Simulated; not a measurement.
# Ga2Ni2Sr3, PBE with spin-orbit coupling: a self-consistent calculation at fixed positions

Program: an electronic-structure code (development build), plane waves with its own PAW datasets. The cell is a known structure type with other elements put in, at an estimated volume. It was generated, and needn't be a real material.

## Input

Lengths are in Å, energies in eV and positions fractional. Keys for the starting density, mixing and convergence are left out.

```yaml
crystal:
  lattice:
    - [0.0, 0.0, 4.78656417]
    - [4.03757832, 0.0, 0.0]
    - [2.01878916, 9.41985873, -2.39328209]
  atoms:
    - { symbol: Ga, position: [0.361, 0.639, 0.722] }
    - { symbol: Ga, position: [0.639, 0.361, 0.278] }
    - { symbol: Ni, position: [0.434, 0.066, 0.868], spin: 2, spin_axis: [0.20337, 0.94895, -0.2411] }
    - { symbol: Ni, position: [0.566, 0.934, 0.132], spin: 2, spin_axis: [0.20337, 0.94895, -0.2411] }
    - { symbol: Sr, position: [0.0, 0.5, 0.0] }
    - { symbol: Sr, position: [0.185, 0.815, 0.37] }
    - { symbol: Sr, position: [0.815, 0.185, 0.63] }
kpoints:
  mp_grid: { grid: [4, 5, 2], shift: [0.5, 0.0, 0.5] }
magnetization:
  noncollinear: true
  spin_orbit: true
scf:
  occupations: { method: fermi_dirac }
hamiltonian:
  pseudopotentials: { kind: paw_fr }
  xc: pbe
basis:
  ecutwfc: 420
```

## Result

- Free energy: -29882.4165 eV per cell, -4268.9166 eV per atom (its zero depends on the PAW datasets)
- Energy extrapolated to zero smearing: -29882.3044 eV per cell
- Valence electrons: 92
- k-points at the start of the run: 20
- Spin: spinor wavefunctions, with every site's spin moment under 0.01 μB

Electrons near each atom are the smooth valence density's integral over a sphere (radii in Å: Ga 1.40, Ni 1.38, Sr 1.40). The spheres may overlap, only waves up to 11 Å⁻¹ are summed, and the values aren't ionic charges.

| Atom | Electrons |
|---|---|
| Ga 1 | 12.04 |
| Ga 2 | 12.04 |
| Ni 3 | 17.48 |
| Ni 4 | 17.48 |
| Sr 5 | 7.98 |
| Sr 6 | 8.08 |
| Sr 7 | 8.08 |

Long-wave Fourier components of the smooth valence density, as its integral over the cell times exp(-iG·r), in electrons:

| h k l | d, Å | Re | Im |
|---|---|---|---|
| 0 0 1 | 9.420 | 15.9 | 0.00 |
| 0 0 2 | 4.710 | -17.6 | 0.00 |
| 1 0 -1 | 4.639 | -31.0 | 0.00 |
| 1 0 0 | 4.639 | -31.0 | 0.00 |
| 0 1 0 | 3.948 | 13.3 | 0.00 |
| 0 1 1 | 3.948 | 13.3 | 0.00 |
| 1 0 -2 | 3.807 | 2.95 | 0.00 |
| 1 0 1 | 3.807 | 2.95 | 0.00 |
| 0 1 2 | 3.396 | 10.8 | 0.00 |
| 0 1 -1 | 3.396 | 10.8 | 0.00 |
| 0 0 3 | 3.140 | -0.23 | 0.00 |
| 1 1 0 | 3.086 | -4.37 | 0.00 |
| 1 -1 -1 | 3.086 | -4.38 | 0.00 |
| 1 0 -3 | 2.961 | 31.7 | 0.00 |

This state isn't known to be the ground state.
